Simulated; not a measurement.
# Te4Sc4, r2SCAN: a self-consistent calculation at fixed positions

Program: an electronic-structure code (development build), plane waves with its own PAW datasets. The cell is strained, with displaced atoms. It was generated, and needn't be a real material.

## Input

Lengths are in Å, energies in eV and positions fractional. Keys for the starting density, mixing and convergence are left out.

```yaml
crystal:
  lattice:
    - [4.115938, 0.060091, -0.03947]
    - [-2.005929, 3.47739, 0.089709]
    - [-0.131042, 0.268261, 13.462533]
  atoms:
    - { symbol: Te, position: [0.293203, 0.647387, 0.254708] }
    - { symbol: Te, position: [0.614837, 0.319018, 0.749714] }
    - { symbol: Te, position: [0.9575, 0.920269, 0.990151] }
    - { symbol: Te, position: [0.98351, 0.941476, 0.512198] }
    - { symbol: Sc, position: [0.391707, 0.706568, 0.627664] }
    - { symbol: Sc, position: [0.651153, 0.336021, 0.121425] }
    - { symbol: Sc, position: [0.321944, 0.653527, 0.886327] }
    - { symbol: Sc, position: [0.630205, 0.340039, 0.391554] }
kpoints:
  mp_grid: { grid: [5, 5, 2], shift: [0.5, 0.5, 0.0] }
magnetization:
  spin_polarized: false
scf:
  occupations: { method: cold, width: 0.0311 }
  lower_state_search: "off"
hamiltonian:
  pseudopotentials: { kind: paw }
  xc: r2scan
basis:
  ecutwfc: 500
```

## Result

- Free energy: -36550.9451 eV per cell, -4568.8681 eV per atom (its zero depends on the PAW datasets)
- Energy extrapolated to zero smearing: -36550.9451 eV per cell
- Valence electrons: 108
- k-points at the start of the run: 26
- Spin: not polarised

Electrons near each atom are the smooth valence density's integral over a sphere (radii in Å: Te 1.40, Sc 1.40). The spheres may overlap, only waves up to 11 Å⁻¹ are summed, and the values aren't ionic charges.

| Atom | Electrons |
|---|---|
| Te 1 | 14.30 |
| Te 2 | 14.37 |
| Te 3 | 14.45 |
| Te 4 | 14.44 |
| Sc 5 | 9.73 |
| Sc 6 | 9.52 |
| Sc 7 | 9.67 |
| Sc 8 | 9.55 |

Long-wave Fourier components of the smooth valence density, as the integral over the cell of the density times exp(-iG·r), in electrons:

| h k l | d, Å | Re | Im |
|---|---|---|---|
| 0 0 1 | 13.453 | -0.40 | 2.72 |
| 0 0 2 | 6.726 | 3.16 | 0.08 |
| 0 0 3 | 4.484 | 1.27 | 4.01 |
| 1 0 0 | 3.595 | -7.80 | 0.78 |
| 0 1 0 | 3.504 | -5.03 | 8.50 |
| 1 -1 0 | 3.502 | 0.31 | -7.69 |
| 1 0 1 | 3.476 | -0.80 | -3.45 |
| 1 0 -1 | 3.471 | 5.00 | 4.25 |
| 0 1 1 | 3.425 | -1.00 | 5.10 |
| 1 -1 -1 | 3.421 | -2.46 | -2.70 |
| 0 0 4 | 3.363 | 14.0 | 2.87 |
| 1 -1 1 | 3.359 | 0.36 | 4.36 |
| 0 1 -1 | 3.358 | -2.59 | -3.12 |
| 1 0 2 | 3.175 | 30.8 | 8.37 |

This state isn't known to be the ground state.
